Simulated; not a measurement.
# GaRh2Hf, a composed functional: a self-consistent calculation at fixed positions

Program: an electronic-structure code (development build), plane waves with its own PAW datasets. The cell is a known structure type with other elements put in, then strained and with its atoms displaced. It was generated, and needn't be a real material.

## Input

Lengths are in Å, energies in eV and positions fractional. Keys for the starting density, mixing and convergence are left out.

```yaml
crystal:
  lattice:
    - [0.015917, 3.073579, 3.117256]
    - [3.082297, 0.002707, 3.130466]
    - [3.093509, 3.098, -0.008505]
  atoms:
    - { symbol: Ga, position: [0.011955, 0.987241, 0.996452] }
    - { symbol: Rh, position: [0.262471, 0.230849, 0.269158] }
    - { symbol: Rh, position: [0.765426, 0.769368, 0.755539] }
    - { symbol: Hf, position: [0.474005, 0.500109, 0.496268] }
kpoints:
  mp_grid: { grid: [5, 5, 5], shift: [0.0, 0.0, 0.5] }
magnetization:
  spin_polarized: false
scf:
  occupations: { method: fermi_dirac }
  lower_state_search: "off"
hamiltonian:
  pseudopotentials: { kind: paw }
  xc: { exchange: r2scan, correlation: pbesol }
basis:
  ecutwfc: 500
```

## Result

- Free energy: -32390.1805 eV per cell, -8097.5451 eV per atom (its zero depends on the PAW datasets)
- Energy extrapolated to zero smearing: -32390.1333 eV per cell
- Valence electrons: 73
- k-points at the start of the run: 63
- Spin: not polarised

Electrons near each atom are the smooth valence density's integral over a sphere (radii in Å: Ga 1.40, Rh 1.40, Hf 1.40). The spheres may overlap, only waves up to 11 Å⁻¹ are summed, and the values aren't ionic charges.

| Atom | Electrons |
|---|---|
| Ga 1 | 12.39 |
| Rh 2 | 16.54 |
| Rh 3 | 16.57 |
| Hf 4 | 24.33 |

Long-wave Fourier components of the smooth valence density, as its integral over the cell times exp(-iG·r), in electrons:

| h k l | d, Å | Re | Im |
|---|---|---|---|
| 0 0 1 | 3.594 | -10.4 | -0.15 |
| 1 1 1 | 3.580 | -11.2 | -2.96 |
| 0 1 0 | 3.576 | -6.41 | 0.81 |
| 1 0 0 | 3.556 | -8.86 | -3.90 |
| 1 1 0 | 3.128 | 4.94 | 4.93 |
| 1 0 1 | 3.084 | 4.91 | 6.48 |
| 0 1 1 | 3.080 | 5.00 | 3.09 |
| 0 1 -1 | 2.204 | 36.0 | 1.27 |
| 1 2 1 | 2.196 | 35.3 | 0.78 |
| 1 0 -1 | 2.193 | 35.9 | 0.99 |
| 1 1 2 | 2.189 | 35.3 | -0.53 |
| 2 1 1 | 2.189 | 34.7 | 0.41 |
| 1 -1 0 | 2.170 | 35.3 | -0.28 |
| 1 1 -1 | 1.885 | -2.45 | -1.74 |

This state isn't known to be the ground state.
